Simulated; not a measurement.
# Ni4W, a composed functional: a self-consistent calculation at fixed positions

Program: an electronic-structure code (development build), plane waves with its own PAW datasets. The cell matches entry 1523560 of the Crystallography Open Database, at 1.009 times its volume per atom.

## Input

Lengths are in Å, energies in eV and positions fractional. Keys for the starting density, mixing and convergence are left out.

```yaml
crystal:
  lattice:
    - [0.0, 0.0, 3.563292]
    - [2.873299, -2.873299, 1.781646]
    - [2.873299, 2.873299, -1.781646]
  atoms:
    - { symbol: Ni, position: [0.4, 0.8, 0.6] }
    - { symbol: Ni, position: [0.2, 0.4, 0.8] }
    - { symbol: Ni, position: [0.6, 0.2, 0.4] }
    - { symbol: Ni, position: [0.8, 0.6, 0.2] }
    - { symbol: W, position: [0.0, 0.0, 0.0] }
kpoints:
  mp_grid: { grid: [4, 3, 3], shift: [0, 0, 0] }
magnetization:
  spin_polarized: false
scf:
  occupations: { method: gaussian, width: 0.0171 }
hamiltonian:
  pseudopotentials: { kind: paw }
  xc:
    exchange: pbe
    correlation: pbe
    exx: { coeff: 0.414, omega: 0.101 }
basis:
  ecutwfc: 420
```

## Result

The hybrid ran on the mesh above. Its free energy and density were then corrected to a 6×5×5 mesh, by adding the change that a PBE run showed between the two meshes.

- Free energy: -33731.1471 eV per cell, -6746.2294 eV per atom (its zero depends on the PAW datasets)
- Valence electrons: 86
- k-points at the start of the run: 19
- Spin: not polarised

Electrons near each atom are the smooth valence density's integral over a sphere (radii in Å: Ni 1.38, W 1.40). The spheres may overlap, only waves up to 11 Å⁻¹ are summed, and the values aren't ionic charges.

| Atom | Electrons |
|---|---|
| Ni 1 | 18.14 |
| Ni 2 | 18.13 |
| Ni 3 | 18.14 |
| Ni 4 | 18.13 |
| W 5 | 12.45 |

Long-wave Fourier components of the smooth valence density, as its integral over the cell times exp(-iG·r), in electrons:

| h k l | d, Å | Re | Im |
|---|---|---|---|
| 0 0 1 | 4.064 | -5.84 | 0.00 |
| 0 1 0 | 4.064 | -5.84 | 0.00 |
| 1 0 0 | 3.028 | -6.54 | 0.00 |
| 1 0 -1 | 3.028 | -6.54 | 0.00 |
| 1 1 0 | 3.028 | -6.55 | 0.00 |
| 1 1 -1 | 3.028 | -6.54 | 0.00 |
| 0 1 1 | 2.873 | -6.69 | 0.00 |
| 0 1 -1 | 2.873 | -6.69 | 0.00 |
| 1 0 1 | 2.084 | 47.6 | 0.00 |
| 1 0 -2 | 2.084 | -6.74 | 0.00 |
| 1 1 1 | 2.084 | -6.73 | 0.00 |
| 1 1 -2 | 2.084 | 47.7 | 0.00 |
| 1 2 0 | 2.084 | 47.7 | 0.00 |
| 1 2 -1 | 2.084 | -6.74 | 0.00 |

This state isn't known to be the ground state.
